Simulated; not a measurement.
# Mn2F4, HSE06: a self-consistent calculation at fixed positions

Program: an electronic-structure code (development build), plane waves with its own PAW datasets. The cell is a known structure type with other elements put in, at an estimated volume. It was generated, and needn't be a real material.

## Input

Lengths are in Å, energies in eV and positions fractional. Keys for the starting density, mixing and convergence are left out.

```yaml
crystal:
  lattice:
    - [4.933117, 0.0, 0.0]
    - [0.0, 4.933117, 0.0]
    - [0.0, 0.0, 3.373352]
  atoms:
    - { symbol: Mn, position: [0.0, 0.0, 0.0], spin: 4.5 }
    - { symbol: Mn, position: [0.5, 0.5, 0.5], spin: 4.5 }
    - { symbol: F, position: [0.31, 0.31, 0.0] }
    - { symbol: F, position: [0.19, 0.81, 0.5] }
    - { symbol: F, position: [0.69, 0.69, 0.0] }
    - { symbol: F, position: [0.81, 0.19, 0.5] }
kpoints:
  mp_grid: { grid: [2, 2, 3], shift: [0, 0, 0] }
magnetization:
  spin_polarized: true
scf:
  occupations: { method: fermi_dirac, width: 0.0214 }
  lower_state_search: full
hamiltonian:
  pseudopotentials: { kind: paw }
  xc: hse06
basis:
  ecutwfc: 420
```

## Result

The hybrid ran on the mesh above. Its free energy and density were then corrected to a 4×4×5 mesh, by adding the change that a PBE run showed between the two meshes.

- Free energy: -11034.5793 eV per cell, -1839.0965 eV per atom (its zero depends on the PAW datasets)
- Valence electrons: 58
- Spin: collinear
- Total spin moment of the cell: about 0.0 μB

Electrons near each atom are the smooth valence density's integral over a sphere (radii in Å: Mn 1.40, F 0.96). The spheres may overlap, only waves up to 11 Å⁻¹ are summed, and the values aren't ionic charges. The spin moments are the program's own, from other spheres that don't overlap.

| Atom | Electrons | Spin moment, μB |
|---|---|---|
| Mn 1 | 13.93 | -4.31 |
| Mn 2 | 13.93 | 4.31 |
| F 3 | 6.76 | 0.03 |
| F 4 | 6.76 | -0.03 |
| F 5 | 6.76 | 0.03 |
| F 6 | 6.76 | -0.03 |

Long-wave Fourier components of the smooth valence density, as its integral over the cell times exp(-iG·r), in electrons:

| h k l | d, Å | Re | Im |
|---|---|---|---|
| 1 1 0 | 3.488 | 25.4 | 0.00 |
| 1 -1 0 | 3.488 | 25.4 | 0.00 |
| 0 1 1 | 2.785 | 11.9 | 0.00 |
| 0 1 -1 | 2.785 | 11.9 | 0.00 |
| 1 0 1 | 2.785 | 11.9 | 0.00 |
| 1 0 -1 | 2.785 | 11.9 | 0.00 |
| 0 2 0 | 2.467 | 4.12 | 0.00 |
| 2 0 0 | 2.467 | 4.12 | 0.00 |
| 1 1 1 | 2.425 | -16.7 | 0.00 |
| 1 1 -1 | 2.425 | -16.7 | 0.00 |
| 1 -1 1 | 2.425 | 16.7 | 0.00 |
| 1 -1 -1 | 2.425 | 16.7 | 0.00 |
| 1 2 0 | 2.206 | 11.3 | 0.00 |
| 1 -2 0 | 2.206 | -11.3 | 0.00 |

This state isn't known to be the ground state.
